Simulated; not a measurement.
# Br2N2Hf2, a composed functional: a self-consistent calculation at fixed positions

Program: an electronic-structure code (development build), plane waves with its own PAW datasets. The cell is strained, with displaced atoms. It was generated, and needn't be a real material.

## Input

Lengths are in Å, energies in eV and positions fractional. Keys for the starting density, mixing and convergence are left out.

```yaml
crystal:
  lattice:
    - [3.968547, -0.002164, -0.064698]
    - [-0.001872, 3.514924, -0.029064]
    - [-0.135855, -0.070553, 8.93669]
  atoms:
    - { symbol: Br, position: [0.224439, 0.23348, 0.346522] }
    - { symbol: Br, position: [0.765178, 0.780008, 0.660909] }
    - { symbol: "N", position: [0.235767, 0.21177, 0.950386] }
    - { symbol: "N", position: [0.729974, 0.766605, 0.031816] }
    - { symbol: Hf, position: [0.20893, 0.758729, 0.098746] }
    - { symbol: Hf, position: [0.783448, 0.248502, 0.895171] }
kpoints:
  mp_grid: { grid: [5, 5, 2], shift: [0.0, 0.5, 0.0] }
magnetization:
  spin_polarized: false
scf:
  occupations: { method: fermi_dirac }
  lower_state_search: "off"
hamiltonian:
  pseudopotentials: { kind: paw }
  xc: { exchange: pbe, correlation: lyp }
basis:
  ecutwfc: 420
```

## Result

- Free energy: -37763.2407 eV per cell, -6293.8735 eV per atom (its zero depends on the PAW datasets)
- Energy extrapolated to zero smearing: -37763.2407 eV per cell
- Valence electrons: 76
- k-points at the start of the run: 26
- Spin: not polarised

Electrons near each atom are the smooth valence density's integral over a sphere (radii in Å: Br 1.40, N 1.02, Hf 1.40). The spheres may overlap, only waves up to 11 Å⁻¹ are summed, and the values aren't ionic charges.

| Atom | Electrons |
|---|---|
| Br 1 | 6.09 |
| Br 2 | 6.15 |
| N 3 | 5.23 |
| N 4 | 5.17 |
| Hf 5 | 24.33 |
| Hf 6 | 24.61 |

Long-wave Fourier components of the smooth valence density, as its integral over the cell times exp(-iG·r), in electrons:

| h k l | d, Å | Re | Im |
|---|---|---|---|
| 0 0 1 | 8.932 | 41.6 | 1.46 |
| 0 0 2 | 4.466 | 16.0 | 1.53 |
| 1 0 0 | 3.967 | 10.3 | 0.29 |
| 1 0 -1 | 3.669 | 33.5 | 0.38 |
| 1 0 1 | 3.584 | -19.9 | -0.38 |
| 0 1 0 | 3.515 | 3.69 | 0.01 |
| 0 1 -1 | 3.289 | -16.5 | 0.73 |
| 0 1 1 | 3.253 | 19.8 | 0.68 |
| 1 0 -2 | 3.014 | 25.8 | -0.91 |
| 0 0 3 | 2.978 | -0.98 | -0.20 |
| 1 0 2 | 2.921 | -21.6 | -1.16 |
| 0 1 -2 | 2.784 | -38.3 | 1.99 |
| 0 1 2 | 2.740 | 39.7 | 0.88 |
| 1 -1 0 | 2.633 | -20.0 | -0.85 |

This state isn't known to be the ground state.
